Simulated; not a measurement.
# Na6Mo2O6N2, r2SCAN: a self-consistent calculation at fixed positions

Program: an electronic-structure code (development build), plane waves with its own PAW datasets. The cell is disordered. It was generated, and needn't be a real material.

## Input

Lengths are in Å, energies in eV and positions fractional. Keys for the starting density, mixing and convergence are left out.

```yaml
crystal:
  lattice:
    - [6.202272, -1.170604, -0.05191]
    - [-0.400109, 5.911521, -0.835875]
    - [-0.824398, -0.845338, 7.35891]
  atoms:
    - { symbol: Na, position: [0.938892, 0.124921, 0.321692] }
    - { symbol: Na, position: [0.854585, 0.821604, 0.886909] }
    - { symbol: Na, position: [0.16987, 0.569004, 0.03982] }
    - { symbol: Na, position: [0.793026, 0.210968, 0.70493] }
    - { symbol: Mo, position: [0.437548, 0.978642, 0.363898] }
    - { symbol: Mo, position: [0.245933, 0.142482, 0.694532] }
    - { symbol: O, position: [0.624762, 0.503946, 0.626136] }
    - { symbol: O, position: [0.364365, 0.356277, 0.477246] }
    - { symbol: O, position: [0.181299, 0.159077, 0.004119] }
    - { symbol: O, position: [0.936823, 0.523579, 0.318556] }
    - { symbol: Na, position: [0.149984, 0.611527, 0.627965] }
    - { symbol: Na, position: [0.567863, 0.164216, 0.041737] }
    - { symbol: "N", position: [0.570905, 0.771597, 0.091605] }
    - { symbol: "N", position: [0.862304, 0.697626, 0.174281] }
    - { symbol: O, position: [0.341279, 0.360322, 0.236377] }
    - { symbol: O, position: [0.486813, 0.504661, 0.889763] }
kpoints:
  mp_grid: { grid: [3, 3, 3], shift: [0.0, 0.5, 0.5] }
magnetization:
  spin_polarized: false
scf:
  occupations: { method: fermi_dirac }
  lower_state_search: "off"
hamiltonian:
  pseudopotentials: { kind: paw }
  xc: r2scan
basis:
  ecutwfc: 500
```

## Result

- Free energy: -23022.1437 eV per cell, -1438.8840 eV per atom (its zero depends on the PAW datasets)
- Energy extrapolated to zero smearing: -23021.9562 eV per cell
- Valence electrons: 128
- k-points at the start of the run: 14
- Spin: not polarised

Electrons near each atom are the smooth valence density's integral over a sphere (radii in Å: Na 1.40, Mo 1.40, O 0.95, N 1.02). The spheres may overlap, only waves up to 11 Å⁻¹ are summed, and the values aren't ionic charges.

| Atom | Electrons |
|---|---|
| Na 1 | 8.34 |
| Na 2 | 8.36 |
| Na 3 | 8.38 |
| Na 4 | 8.35 |
| Mo 5 | 12.14 |
| Mo 6 | 12.23 |
| O 7 | 5.37 |
| O 8 | 5.41 |
| O 9 | 5.45 |
| O 10 | 5.40 |
| Na 11 | 8.30 |
| Na 12 | 8.32 |
| N 13 | 4.42 |
| N 14 | 4.35 |
| O 15 | 5.34 |
| O 16 | 5.41 |

Long-wave Fourier components of the smooth valence density, as its integral over the cell times exp(-iG·r), in electrons:

| h k l | d, Å | Re | Im |
|---|---|---|---|
| 0 0 1 | 7.130 | 2.91 | -1.00 |
| 1 0 0 | 6.030 | -4.57 | -12.2 |
| 0 1 0 | 5.572 | -1.10 | -15.3 |
| 0 1 -1 | 5.131 | -5.19 | 13.3 |
| 1 0 -1 | 5.035 | -0.57 | 3.63 |
| 1 -1 0 | 4.822 | 6.36 | -3.92 |
| 1 0 1 | 4.269 | -0.22 | 8.04 |
| 1 -1 1 | 4.207 | 14.3 | 13.0 |
| 0 1 1 | 3.899 | 2.56 | 4.99 |
| 1 -1 -1 | 3.811 | 3.35 | -6.77 |
| 1 1 -1 | 3.664 | -3.46 | -1.99 |
| 1 1 0 | 3.618 | -12.1 | 12.9 |
| 0 0 2 | 3.565 | -3.42 | -5.09 |
| 0 1 -2 | 3.469 | -2.82 | -6.92 |

This state isn't known to be the ground state.
